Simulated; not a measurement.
# Fe2As2S2, PBE +U with spin-orbit coupling: a self-consistent calculation at fixed positions

Program: an electronic-structure code (development build), plane waves with its own PAW datasets. The cell is a known structure type with other elements put in, then strained and with its atoms displaced. It was generated, and needn't be a real material.

## Input

Lengths are in Å, energies in eV and positions fractional. Keys for the starting density, mixing and convergence are left out.

```yaml
crystal:
  lattice:
    - [4.562783, -0.044976, -0.101064]
    - [-0.054056, 5.833728, 0.083034]
    - [-0.085619, 0.050673, 3.500896]
  atoms:
    - { symbol: Fe, position: [0.249133, 0.012418, 0.25311], spin: 4, spin_axis: [-0.32956, 0.07774, -0.94093] }
    - { symbol: Fe, position: [0.727709, 0.496125, 0.746534], spin: 4, spin_axis: [-0.32956, 0.07774, -0.94093] }
    - { symbol: As, position: [0.023813, 0.367628, 0.252174] }
    - { symbol: As, position: [0.933931, 0.871505, 0.731403] }
    - { symbol: S, position: [0.429423, 0.618398, 0.216302] }
    - { symbol: S, position: [0.554745, 0.130553, 0.769798] }
kpoints:
  mp_grid: { grid: [4, 3, 5], shift: [0.0, 0.0, 0.5] }
magnetization:
  noncollinear: true
  spin_orbit: true
scf:
  occupations: { method: cold, width: 0.104 }
hamiltonian:
  pseudopotentials: { kind: paw_fr }
  xc: pbe
  hubbard:
    projectors: all-electron-ortho-atomic
    sites: [{ species: Fe, l: d, u_eff: 2.65 }]
basis:
  ecutwfc: 420
```

## Result

- Free energy: -20475.7777 eV per cell, -3412.6296 eV per atom (its zero depends on the PAW datasets)
- Energy extrapolated to zero smearing: -20475.7777 eV per cell
- Valence electrons: 74
- k-points at the start of the run: 60
- Spin: spinor wavefunctions
- Total spin moment of the cell: about (0.0, 0.0, 0.0) μB

Electrons near each atom are the smooth valence density's integral over a sphere (radii in Å: Fe 1.40, As 1.40, S 1.32). The spheres may overlap, only waves up to 11 Å⁻¹ are summed, and the values aren't ionic charges. The spin moments are the program's own, under a smooth weight round each atom that overlaps its neighbours', so an atom can show some of a neighbour's spin and they needn't add up to the total.

| Atom | Electrons | Spin moment (x, y, z), μB |
|---|---|---|
| Fe 1 | 16.04 | 0.15, 0.07, -1.41 |
| Fe 2 | 16.23 | -0.13, -0.07, 1.35 |
| As 3 | 14.30 | 0.00, 0.00, 0.00 |
| As 4 | 14.22 | 0.00, 0.00, 0.03 |
| S 5 | 5.45 | -0.01, 0.00, 0.05 |
| S 6 | 5.53 | 0.00, 0.00, -0.03 |

Eigenvalues of the Hubbard occupation matrices (spin and orbital together):

- Fe 1 3d: 0.09 0.33 0.47 0.65 0.69 0.87 0.90 0.94 0.95 0.98
- Fe 2 3d: 0.09 0.37 0.49 0.64 0.68 0.87 0.88 0.94 0.95 0.98

Long-wave Fourier components of the smooth valence density, as its integral over the cell times exp(-iG·r), in electrons:

| h k l | d, Å | Re | Im |
|---|---|---|---|
| 0 1 0 | 5.831 | -0.06 | -1.96 |
| 1 0 0 | 4.558 | 14.0 | 2.61 |
| 1 -1 0 | 3.623 | 4.93 | -18.5 |
| 1 1 0 | 3.560 | -1.85 | -19.3 |
| 0 0 1 | 3.497 | -0.85 | -0.03 |
| 0 1 1 | 3.037 | -12.5 | -6.27 |
| 0 1 -1 | 2.963 | 10.7 | 5.15 |
| 0 2 0 | 2.916 | 21.0 | 13.5 |
| 1 0 -1 | 2.839 | 27.4 | 1.95 |
| 1 0 1 | 2.715 | -30.0 | -2.96 |
| 1 -1 -1 | 2.587 | -14.5 | -10.1 |
| 1 1 -1 | 2.519 | 16.0 | -10.2 |
| 1 -2 0 | 2.477 | 1.99 | -19.7 |
| 1 1 1 | 2.471 | -15.7 | 9.36 |

This state isn't known to be the ground state.
